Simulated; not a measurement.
# Li2SnZnTiF6Zr, PBE: a self-consistent calculation at fixed positions

Program: an electronic-structure code (development build), plane waves with its own PAW datasets. The cell is a stack of two films. It was generated, and needn't be a real material.

## Input

Lengths are in Å, energies in eV and positions fractional. Keys for the starting density, mixing and convergence are left out.

```yaml
crystal:
  lattice:
    - [5.164245, -0.067487, 0.030506]
    - [2.640568, -4.452726, 0.040604]
    - [0.055889, -0.053628, 9.451457]
  atoms:
    - { symbol: Li, position: [0.045117, 0.619648, 0.028124] }
    - { symbol: Li, position: [0.71772, 0.29242, 0.181782] }
    - { symbol: Sn, position: [0.997813, 0.666591, 0.280288] }
    - { symbol: Zn, position: [0.322202, 0.013464, 0.090652] }
    - { symbol: Ti, position: [0.420232, 0.053594, 0.735406] }
    - { symbol: F, position: [0.100135, 0.228931, 0.545292] }
    - { symbol: F, position: [0.75329, 0.903899, 0.885184] }
    - { symbol: F, position: [0.517819, 0.804306, 0.583991] }
    - { symbol: F, position: [0.266423, 0.437273, 0.892214] }
    - { symbol: F, position: [0.229587, 0.874953, 0.859935] }
    - { symbol: F, position: [0.588396, 0.228588, 0.569903] }
    - { symbol: Zr, position: [0.700107, 0.434774, 0.423635] }
kpoints:
  mp_grid: { grid: [4, 4, 2], shift: [0.0, 0.0, 0.0] }
magnetization:
  spin_polarized: false
scf:
  occupations: { method: fermi_dirac }
  lower_state_search: "off"
hamiltonian:
  pseudopotentials: { kind: paw }
  xc: pbe
basis:
  ecutwfc: 420
```

## Result

- Free energy: -21290.5542 eV per cell, -1774.2129 eV per atom (its zero depends on the PAW datasets)
- Energy extrapolated to zero smearing: -21290.4136 eV per cell
- Valence electrons: 98
- k-points at the start of the run: 20
- Spin: not polarised

Electrons near each atom are the smooth valence density's integral over a sphere (radii in Å: Li 1.40, Sn 1.40, Zn 1.40, Ti 1.40, F 0.96, Zr 1.40). The spheres may overlap, only waves up to 11 Å⁻¹ are summed, and the values aren't ionic charges.

| Atom | Electrons |
|---|---|
| Li 1 | 4.05 |
| Li 2 | 2.74 |
| Sn 3 | 12.31 |
| Zn 4 | 10.84 |
| Ti 5 | 11.04 |
| F 6 | 6.70 |
| F 7 | 6.66 |
| F 8 | 6.76 |
| F 9 | 6.69 |
| F 10 | 6.64 |
| F 11 | 6.74 |
| Zr 12 | 10.04 |

Long-wave Fourier components of the smooth valence density, as its integral over the cell times exp(-iG·r), in electrons:

| h k l | d, Å | Re | Im |
|---|---|---|---|
| 0 0 1 | 9.450 | -3.41 | 6.38 |
| 0 0 2 | 4.725 | 3.83 | 2.81 |
| 1 1 0 | 4.509 | -16.6 | -3.09 |
| 0 1 0 | 4.418 | 10.9 | 0.57 |
| 1 0 0 | 4.407 | -8.48 | -9.71 |
| 1 1 1 | 4.095 | -4.35 | 4.02 |
| 1 1 -1 | 4.045 | -5.69 | 14.7 |
| 0 1 1 | 4.019 | 16.6 | 27.7 |
| 1 0 1 | 4.001 | 12.9 | -34.7 |
| 1 0 -1 | 3.988 | -4.06 | 0.35 |
| 0 1 -1 | 3.985 | 6.44 | -5.43 |
| 1 1 2 | 3.288 | -9.33 | -3.26 |
| 0 1 2 | 3.245 | -13.3 | -24.5 |
| 1 1 -2 | 3.237 | 21.3 | -18.3 |

This state isn't known to be the ground state.
